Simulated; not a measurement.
# Pr2Ga2B, BLYP: a self-consistent calculation at fixed positions

Program: an electronic-structure code (development build), plane waves with its own PAW datasets. The cell is a crystal's, with a point defect. It was generated, and needn't be a real material.

## Input

Lengths are in Å, energies in eV and positions fractional. Keys for the starting density, mixing and convergence are left out.

```yaml
crystal:
  lattice:
    - [4.040419, 0.001461, -4.08993]
    - [-0.003097, 4.061266, -0.004557]
    - [3.96466, -0.007654, 4.01417]
  atoms:
    - { symbol: Pr, position: [0.013684, 0.438506, 0.496253] }
    - { symbol: Pr, position: [0.498213, 0.503939, 0.004749] }
    - { symbol: Ga, position: [0.990564, 0.023984, 0.036324] }
    - { symbol: Ga, position: [0.504508, 0.043549, 0.500893] }
    - { symbol: B, position: [0.070132, 0.453553, 0.079747] }
kpoints:
  mp_grid: { grid: [3, 5, 3], shift: [0.5, 0.5, 0.0] }
magnetization:
  spin_polarized: false
scf:
  occupations: { method: fermi_dirac }
  lower_state_search: "off"
hamiltonian:
  pseudopotentials: { kind: paw }
  xc: blyp
basis:
  ecutwfc: 420
```

## Result

- Free energy: -21649.3680 eV per cell, -4329.8736 eV per atom (its zero depends on the PAW datasets)
- Energy extrapolated to zero smearing: -21648.9255 eV per cell
- Valence electrons: 55
- k-points at the start of the run: 23
- Spin: not polarised

Electrons near each atom are the smooth valence density's integral over a sphere (radii in Å: Pr 1.40, Ga 1.40, B 1.15). The spheres may overlap, only waves up to 11 Å⁻¹ are summed, and the values aren't ionic charges.

| Atom | Electrons |
|---|---|
| Pr 1 | 10.45 |
| Pr 2 | 10.38 |
| Ga 3 | 12.28 |
| Ga 4 | 11.81 |
| B 5 | 3.00 |

Long-wave Fourier components of the smooth valence density, as its integral over the cell times exp(-iG·r), in electrons:

| h k l | d, Å | Re | Im |
|---|---|---|---|
| 1 0 0 | 5.749 | 2.22 | -1.07 |
| 0 0 1 | 5.642 | 1.86 | -4.34 |
| 0 1 0 | 4.061 | 3.28 | -7.88 |
| 1 0 -1 | 4.051 | 7.01 | 3.43 |
| 1 0 1 | 4.002 | 6.41 | -3.22 |
| 1 1 0 | 3.318 | -1.09 | 0.35 |
| 1 -1 0 | 3.316 | -0.52 | 4.10 |
| 0 1 -1 | 3.300 | -1.32 | 4.14 |
| 0 1 1 | 3.292 | -2.56 | 2.44 |
| 2 0 0 | 2.874 | 28.9 | -1.33 |
| 1 1 -1 | 2.872 | 26.3 | -0.33 |
| 1 -1 -1 | 2.865 | 25.1 | 4.14 |
| 1 -1 1 | 2.853 | 26.9 | 1.12 |
| 1 1 1 | 2.848 | 25.8 | -3.09 |

This state isn't known to be the ground state.
